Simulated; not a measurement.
# As4BrO6K, PBE: a self-consistent calculation at fixed positions

Program: an electronic-structure code (development build), plane waves with its own PAW datasets. The cell is strained, with displaced atoms. It was generated, and needn't be a real material.

## Input

Lengths are in Å, energies in eV and positions fractional. Keys for the starting density, mixing and convergence are left out.

```yaml
crystal:
  lattice:
    - [2.596541, 4.52373, -0.027112]
    - [-2.63102, 4.543636, -0.015153]
    - [-0.020394, -0.041613, 8.929389]
  atoms:
    - { symbol: As, position: [0.360668, 0.320846, 0.206478] }
    - { symbol: As, position: [0.679343, 0.664679, 0.200746] }
    - { symbol: As, position: [0.316921, 0.351128, 0.777003] }
    - { symbol: As, position: [0.678834, 0.632429, 0.793922] }
    - { symbol: Br, position: [0.993299, 0.981256, 0.996779] }
    - { symbol: O, position: [0.501412, 0.521826, 0.315495] }
    - { symbol: O, position: [0.490027, 6.0e-05, 0.316216] }
    - { symbol: O, position: [0.994922, 0.497899, 0.334385] }
    - { symbol: O, position: [0.01453, 0.499038, 0.683343] }
    - { symbol: O, position: [0.460245, 0.011466, 0.695327] }
    - { symbol: O, position: [0.490382, 0.504206, 0.694401] }
    - { symbol: K, position: [0.006347, 0.969592, 0.477864] }
kpoints:
  mp_grid: { grid: [4, 4, 2], shift: [0.5, 0.5, 0.5] }
magnetization:
  spin_polarized: false
scf:
  occupations: { method: fermi_dirac }
  lower_state_search: "off"
hamiltonian:
  pseudopotentials: { kind: paw }
  xc: pbe
basis:
  ecutwfc: 420
```

## Result

- Free energy: -27148.6170 eV per cell, -2262.3847 eV per atom (its zero depends on the PAW datasets)
- Energy extrapolated to zero smearing: -27148.6170 eV per cell
- Valence electrons: 112
- k-points at the start of the run: 16
- Spin: not polarised

Electrons near each atom are the smooth valence density's integral over a sphere (radii in Å: As 1.40, Br 1.40, O 0.95, K 1.40). The spheres may overlap, only waves up to 11 Å⁻¹ are summed, and the values aren't ionic charges.

| Atom | Electrons |
|---|---|
| As 1 | 14.74 |
| As 2 | 14.91 |
| As 3 | 16.58 |
| As 4 | 15.04 |
| Br 5 | 6.04 |
| O 6 | 5.78 |
| O 7 | 5.78 |
| O 8 | 5.65 |
| O 9 | 5.98 |
| O 10 | 5.80 |
| O 11 | 6.00 |
| K 12 | 7.81 |

Long-wave Fourier components of the smooth valence density, as its integral over the cell times exp(-iG·r), in electrons:

| h k l | d, Å | Re | Im |
|---|---|---|---|
| 0 0 1 | 8.929 | -1.35 | 0.02 |
| 0 1 0 | 4.544 | -26.0 | 0.86 |
| 1 1 0 | 4.533 | -21.6 | 0.44 |
| 1 0 0 | 4.514 | -22.0 | -0.91 |
| 0 0 2 | 4.465 | -51.4 | 0.98 |
| 1 1 -1 | 4.058 | -3.19 | -0.83 |
| 0 1 -1 | 4.051 | -5.09 | 4.89 |
| 0 1 1 | 4.048 | -2.26 | -4.76 |
| 1 0 -1 | 4.042 | -8.34 | 1.31 |
| 1 1 1 | 4.027 | -2.15 | -0.83 |
| 1 0 1 | 4.014 | -1.15 | 4.63 |
| 1 1 -2 | 3.196 | 27.4 | -1.75 |
| 1 0 -2 | 3.188 | 34.5 | -1.83 |
| 0 1 -2 | 3.186 | 34.7 | 2.55 |

This state isn't known to be the ground state.
